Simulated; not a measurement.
# La2Ni2, r2SCAN: a self-consistent calculation at fixed positions

Program: an electronic-structure code (development build), plane waves with its own PAW datasets. The cell is a known structure type with other elements put in, then strained and with its atoms displaced. It was generated, and needn't be a real material.

## Input

Lengths are in Å, energies in eV and positions fractional. Keys for the starting density, mixing and convergence are left out.

```yaml
crystal:
  lattice:
    - [3.792069, 0.00406, -0.012316]
    - [1.890118, -5.556587, -0.05618]
    - [0.014605, -0.040705, -4.525174]
  atoms:
    - { symbol: La, position: [0.155524, 0.729587, 0.750182] }
    - { symbol: La, position: [0.868928, 0.275232, 0.25799] }
    - { symbol: Ni, position: [0.384951, 0.194891, 0.75263] }
    - { symbol: Ni, position: [0.572844, 0.837663, 0.265056] }
kpoints:
  mp_grid: { grid: [5, 3, 4], shift: [0.0, 0.5, 0.5] }
magnetization:
  spin_polarized: false
scf:
  occupations: { method: fermi_dirac }
  lower_state_search: "off"
hamiltonian:
  pseudopotentials: { kind: paw }
  xc: r2scan
basis:
  ecutwfc: 500
```

## Result

- Free energy: -24220.8643 eV per cell, -6055.2161 eV per atom (its zero depends on the PAW datasets)
- Energy extrapolated to zero smearing: -24220.8101 eV per cell
- Valence electrons: 58
- k-points at the start of the run: 30
- Spin: not polarised

Electrons near each atom are the smooth valence density's integral over a sphere (radii in Å: La 1.40, Ni 1.38). The spheres may overlap, only waves up to 11 Å⁻¹ are summed, and the values aren't ionic charges.

| Atom | Electrons |
|---|---|
| La 1 | 8.26 |
| La 2 | 8.26 |
| Ni 3 | 17.51 |
| Ni 4 | 17.50 |

Long-wave Fourier components of the smooth valence density, as its integral over the cell times exp(-iG·r), in electrons:

| h k l | d, Å | Re | Im |
|---|---|---|---|
| 0 1 0 | 5.558 | 12.0 | -1.44 |
| 0 0 1 | 4.525 | -1.58 | 0.07 |
| 1 0 0 | 3.591 | -17.9 | -3.76 |
| 1 1 0 | 3.587 | -18.3 | -1.44 |
| 0 1 1 | 3.540 | 15.6 | -3.69 |
| 0 1 -1 | 3.478 | -16.9 | 1.36 |
| 1 1 1 | 2.827 | -17.9 | 0.94 |
| 1 0 1 | 2.813 | 21.0 | 0.66 |
| 1 0 -1 | 2.812 | -19.3 | -2.32 |
| 1 1 -1 | 2.794 | 19.2 | 0.91 |
| 0 2 0 | 2.779 | -22.8 | 3.56 |
| 1 -1 0 | 2.653 | -1.92 | 1.20 |
| 1 2 0 | 2.647 | -2.95 | 0.39 |
| 0 2 1 | 2.387 | 20.0 | -5.03 |

This state isn't known to be the ground state.
